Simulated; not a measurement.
# S8Sb2Zn6, BLYP: a self-consistent calculation at fixed positions

Program: an electronic-structure code (development build), plane waves with its own PAW datasets. The cell is a slab in vacuum. It was generated, and needn't be a real material.

## Input

Lengths are in Å, energies in eV and positions fractional. Keys for the starting density, mixing and convergence are left out.

```yaml
crystal:
  lattice:
    - [7.589227, 0.0, 0.0]
    - [-3.743213, -12.418604, 0.0]
    - [0.0, 0.0, 19.95817676]
  atoms:
    - { symbol: S, position: [0.283424, 0.872346, 0.5135513] }
    - { symbol: S, position: [0.958497, 0.722228, 0.45579369] }
    - { symbol: S, position: [0.115731, 0.602121, 0.43001072] }
    - { symbol: S, position: [0.435806, 0.727306, 0.46367176] }
    - { symbol: S, position: [0.137009, 0.091166, 0.42589061] }
    - { symbol: S, position: [0.094166, 0.509414, 0.54823776] }
    - { symbol: S, position: [0.640353, 0.084466, 0.44044689] }
    - { symbol: S, position: [0.957971, 0.230578, 0.46513764] }
    - { symbol: Sb, position: [0.360339, 0.05102, 0.49290121] }
    - { symbol: Sb, position: [0.999052, 0.319055, 0.57410939] }
    - { symbol: Zn, position: [0.058271, 0.895973, 0.44453994] }
    - { symbol: Zn, position: [0.205806, 0.1913, 0.52769419] }
    - { symbol: Zn, position: [0.682915, 0.194522, 0.53020679] }
    - { symbol: Zn, position: [0.577584, 0.917201, 0.44235437] }
    - { symbol: Zn, position: [0.715051, 0.702069, 0.5240295] }
    - { symbol: Zn, position: [0.060686, 0.420275, 0.44325428] }
kpoints:
  mp_grid: { grid: [3, 2, 1], shift: [0.5, 0.5, 0.0] }
magnetization:
  spin_polarized: false
scf:
  occupations: { method: fermi_dirac }
  lower_state_search: "off"
hamiltonian:
  pseudopotentials: { kind: paw }
  xc: blyp
efield:
  axis: 3
  dipole_correction: true
basis:
  ecutwfc: 420
```

## Result

- Free energy: -40219.1823 eV per cell, -2513.6989 eV per atom (its zero depends on the PAW datasets)
- Energy extrapolated to zero smearing: -40219.0623 eV per cell
- Valence electrons: 150
- k-points at the start of the run: 3
- Spin: not polarised

Electrons near each atom are the smooth valence density's integral over a sphere (radii in Å: S 1.32, Sb 1.40, Zn 1.40). The spheres may overlap, only waves up to 11 Å⁻¹ are summed, and the values aren't ionic charges.

| Atom | Electrons |
|---|---|
| S 1 | 5.49 |
| S 2 | 5.42 |
| S 3 | 5.21 |
| S 4 | 5.13 |
| S 5 | 5.41 |
| S 6 | 5.26 |
| S 7 | 5.66 |
| S 8 | 5.50 |
| Sb 9 | 13.59 |
| Sb 10 | 13.18 |
| Zn 11 | 11.46 |
| Zn 12 | 11.31 |
| Zn 13 | 11.40 |
| Zn 14 | 11.41 |
| Zn 15 | 11.04 |
| Zn 16 | 11.29 |

Long-wave Fourier components of the smooth valence density, as its integral over the cell times exp(-iG·r), in electrons:

| h k l | d, Å | Re | Im |
|---|---|---|---|
| 0 0 1 | 19.958 | -141 | -9.64 |
| 0 1 0 | 12.419 | 23.6 | -13.4 |
| 0 1 1 | 10.544 | -12.7 | 3.73 |
| 0 1 -1 | 10.544 | -33.7 | 20.6 |
| 0 0 2 | 9.979 | 117 | 17.0 |
| 0 1 2 | 7.779 | 3.20 | 5.99 |
| 0 1 -2 | 7.779 | 40.6 | -23.8 |
| 1 0 0 | 7.266 | 24.3 | -13.7 |
| 1 -1 0 | 7.250 | -22.4 | 11.1 |
| 1 0 1 | 6.828 | -24.3 | 12.7 |
| 1 0 -1 | 6.828 | -17.8 | 13.0 |
| 1 -1 1 | 6.814 | 18.5 | -7.00 |
| 1 -1 -1 | 6.814 | 22.4 | -10.9 |
| 0 0 3 | 6.653 | -83.2 | -20.5 |

This state isn't known to be the ground state.
